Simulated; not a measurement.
# Ag2Fe2S4, r2SCAN: a self-consistent calculation at fixed positions

Program: an electronic-structure code (development build), plane waves with its own PAW datasets. The cell is a known structure type with other elements put in, at an estimated volume. It was generated, and needn't be a real material.

## Input

Lengths are in Å, energies in eV and positions fractional. Keys for the starting density, mixing and convergence are left out.

```yaml
crystal:
  lattice:
    - [0.0, 5.42457076, 0.0]
    - [5.42457076, 0.0, 0.0]
    - [2.71228488, 2.71228488, -5.34651068]
  atoms:
    - { symbol: Ag, position: [0.0, 0.0, 0.0] }
    - { symbol: Ag, position: [0.75, 0.25, 0.5] }
    - { symbol: Fe, position: [0.5, 0.5, 0.0] }
    - { symbol: Fe, position: [0.25, 0.75, 0.5] }
    - { symbol: S, position: [0.375, 0.3779, 0.75] }
    - { symbol: S, position: [0.6221, 0.125, 0.25] }
    - { symbol: S, position: [0.875, 0.8721, 0.75] }
    - { symbol: S, position: [0.1279, 0.625, 0.25] }
kpoints:
  mp_grid: { grid: [4, 4, 4], shift: [0.0, 0.0, 0.5] }
magnetization:
  spin_polarized: true
scf:
  occupations: { method: fermi_dirac }
hamiltonian:
  pseudopotentials: { kind: paw }
  xc: r2scan
basis:
  ecutwfc: 500
```

## Result

- Free energy: -27805.3657 eV per cell, -3475.6707 eV per atom (its zero depends on the PAW datasets)
- Energy extrapolated to zero smearing: -27805.3591 eV per cell
- Valence electrons: 94
- k-points at the start of the run: 32 (the crystal's symmetry wasn't imposed)
- Spin: collinear
- Total spin moment of the cell: about 0.0 μB

Electrons near each atom are the smooth valence density's integral over a sphere (radii in Å: Ag 1.40, Fe 1.40, S 1.32). The spheres may overlap, only waves up to 11 Å⁻¹ are summed, and the values aren't ionic charges. The spin moments are the program's own, from other spheres that don't overlap.

| Atom | Electrons | Spin moment, μB |
|---|---|---|
| Ag 1 | 18.41 | 0.00 |
| Ag 2 | 18.41 | 0.00 |
| Fe 3 | 15.36 | -3.51 |
| Fe 4 | 15.36 | 3.51 |
| S 5 | 5.57 | 0.00 |
| S 6 | 5.57 | 0.00 |
| S 7 | 5.57 | 0.00 |
| S 8 | 5.57 | 0.00 |

Long-wave Fourier components of the smooth valence density, as its integral over the cell times exp(-iG·r), in electrons:

| h k l | d, Å | Re | Im |
|---|---|---|---|
| 0 1 0 | 4.838 | 2.21 | -2.21 |
| 1 0 0 | 4.838 | 2.21 | 2.21 |
| 0 1 1 | 4.838 | 2.21 | 2.21 |
| 1 0 1 | 4.838 | 2.21 | -2.21 |
| 1 1 0 | 3.117 | 48.9 | 11.2 |
| 1 -1 1 | 3.117 | 48.9 | 11.2 |
| 1 -1 -1 | 3.117 | 48.9 | -11.2 |
| 1 1 2 | 3.117 | 48.9 | -11.2 |
| 0 1 -1 | 2.979 | 1.45 | 1.45 |
| 1 0 -1 | 2.979 | 1.45 | -1.45 |
| 0 1 2 | 2.979 | 1.45 | -1.45 |
| 1 0 2 | 2.979 | 1.45 | 1.45 |
| 0 2 1 | 2.712 | 36.0 | 0.00 |
| 2 0 1 | 2.712 | 36.0 | 0.00 |

This state isn't known to be the ground state.
